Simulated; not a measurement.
# Cu2Br2Ni2LiSn, RPBE: a self-consistent calculation at fixed positions

Program: an electronic-structure code (development build), plane waves with its own PAW datasets. The cell is a stack of two films. It was generated, and needn't be a real material.

## Input

Lengths are in Å, energies in eV and positions fractional. Keys for the starting density, mixing and convergence are left out.

```yaml
crystal:
  lattice:
    - [4.266003, 0.008725, -0.069259]
    - [2.140558, 3.688431, -0.031268]
    - [-0.180359, 0.010109, 11.244735]
  atoms:
    - { symbol: Cu, position: [0.517516, 0.903235, 0.111202] }
    - { symbol: Cu, position: [0.835969, 0.256024, 0.421212] }
    - { symbol: Br, position: [0.818053, 0.311051, 0.179848] }
    - { symbol: Br, position: [0.144184, 0.642589, 0.491929] }
    - { symbol: Ni, position: [0.372969, 0.0939, 0.853511] }
    - { symbol: Ni, position: [0.751546, 0.414271, 0.682652] }
    - { symbol: Li, position: [0.760596, 0.395145, 0.939061] }
    - { symbol: Sn, position: [0.038908, 0.78558, 0.751827] }
kpoints:
  mp_grid: { grid: [5, 5, 2], shift: [0.0, 0.0, 0.0] }
magnetization:
  spin_polarized: false
scf:
  occupations: { method: fermi_dirac }
  lower_state_search: "off"
hamiltonian:
  pseudopotentials: { kind: paw }
  xc: rpbe
basis:
  ecutwfc: 420
```

## Result

- Free energy: -36766.5410 eV per cell, -4595.8176 eV per atom (its zero depends on the PAW datasets)
- Energy extrapolated to zero smearing: -36766.4769 eV per cell
- Valence electrons: 105
- k-points at the start of the run: 26
- Spin: not polarised

Electrons near each atom are the smooth valence density's integral over a sphere (radii in Å: Cu 1.40, Br 1.40, Ni 1.38, Li 1.40, Sn 1.40). The spheres may overlap, only waves up to 11 Å⁻¹ are summed, and the values aren't ionic charges.

| Atom | Electrons |
|---|---|
| Cu 1 | 18.29 |
| Cu 2 | 18.24 |
| Br 3 | 6.14 |
| Br 4 | 6.13 |
| Ni 5 | 17.35 |
| Ni 6 | 17.41 |
| Li 7 | 2.66 |
| Sn 8 | 12.34 |

Long-wave Fourier components of the smooth valence density, as its integral over the cell times exp(-iG·r), in electrons:

| h k l | d, Å | Re | Im |
|---|---|---|---|
| 0 0 1 | 11.240 | 0.39 | 17.4 |
| 0 0 2 | 5.620 | -10.7 | -0.64 |
| 0 0 3 | 3.747 | -16.1 | -35.8 |
| 1 1 0 | 3.697 | 1.27 | -24.3 |
| 1 0 0 | 3.684 | -4.42 | 19.6 |
| 0 1 0 | 3.684 | 8.63 | -15.1 |
| 1 1 -1 | 3.541 | -27.6 | -1.24 |
| 1 0 -1 | 3.531 | -33.2 | -22.3 |
| 0 1 1 | 3.503 | 23.2 | 6.54 |
| 0 1 -1 | 3.499 | 22.6 | 20.2 |
| 1 1 1 | 3.484 | -36.7 | -0.78 |
| 1 0 1 | 3.471 | -19.7 | -11.0 |
| 1 1 -2 | 3.128 | 7.32 | -5.37 |
| 1 0 -2 | 3.123 | -14.9 | -11.1 |

This state isn't known to be the ground state.
